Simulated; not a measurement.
# Li2Au2Sn2, PBE: a self-consistent calculation at fixed positions

Program: an electronic-structure code (development build), plane waves with its own PAW datasets. The cell is strained, with displaced atoms. It was generated, and needn't be a real material.

## Input

Lengths are in Å, energies in eV and positions fractional. Keys for the starting density, mixing and convergence are left out.

```yaml
crystal:
  lattice:
    - [2.348651, 4.070526, 0.019216]
    - [-2.316323, 4.051861, 0.023877]
    - [-0.006025, 0.032157, 6.073043]
  atoms:
    - { symbol: Li, position: [0.998259, 0.983319, 0.946818] }
    - { symbol: Li, position: [0.004742, 0.030651, 0.507854] }
    - { symbol: Au, position: [0.301664, 0.309885, 0.257558] }
    - { symbol: Au, position: [0.678071, 0.708384, 0.749902] }
    - { symbol: Sn, position: [0.659605, 0.616085, 0.251699] }
    - { symbol: Sn, position: [0.309735, 0.394662, 0.735004] }
kpoints:
  mp_grid: { grid: [5, 5, 3], shift: [0.0, 0.0, 0.0] }
magnetization:
  spin_polarized: false
scf:
  occupations: { method: fermi_dirac }
  lower_state_search: "off"
hamiltonian:
  pseudopotentials: { kind: paw }
  xc: pbe
basis:
  ecutwfc: 420
```

## Result

- Free energy: -38758.6053 eV per cell, -6459.7676 eV per atom (its zero depends on the PAW datasets)
- Energy extrapolated to zero smearing: -38758.5780 eV per cell
- Valence electrons: 72
- k-points at the start of the run: 38
- Spin: not polarised

Electrons near each atom are the smooth valence density's integral over a sphere (radii in Å: Li 1.40, Au 1.40, Sn 1.40). The spheres may overlap, only waves up to 11 Å⁻¹ are summed, and the values aren't ionic charges.

| Atom | Electrons |
|---|---|
| Li 1 | 2.69 |
| Li 2 | 2.70 |
| Au 3 | 17.93 |
| Au 4 | 17.96 |
| Sn 5 | 12.31 |
| Sn 6 | 12.36 |

Long-wave Fourier components of the smooth valence density, as its integral over the cell times exp(-iG·r), in electrons:

| h k l | d, Å | Re | Im |
|---|---|---|---|
| 0 0 1 | 6.073 | -2.19 | 0.92 |
| 1 1 0 | 4.061 | -22.2 | -0.63 |
| 1 0 0 | 4.059 | -15.7 | -1.63 |
| 0 1 0 | 4.031 | -20.1 | 0.85 |
| 1 1 1 | 3.392 | -0.08 | -0.69 |
| 1 0 1 | 3.380 | -7.53 | 2.13 |
| 0 1 1 | 3.369 | -12.1 | 3.38 |
| 1 0 -1 | 3.369 | 8.40 | 0.59 |
| 1 1 -1 | 3.359 | 1.38 | -0.20 |
| 0 1 -1 | 3.348 | 13.8 | -0.17 |
| 0 0 2 | 3.036 | -36.7 | 0.75 |
| 1 1 2 | 2.444 | 20.6 | 0.70 |
| 1 0 2 | 2.436 | 15.5 | 1.82 |
| 0 1 2 | 2.434 | 18.7 | 0.42 |

This state isn't known to be the ground state.
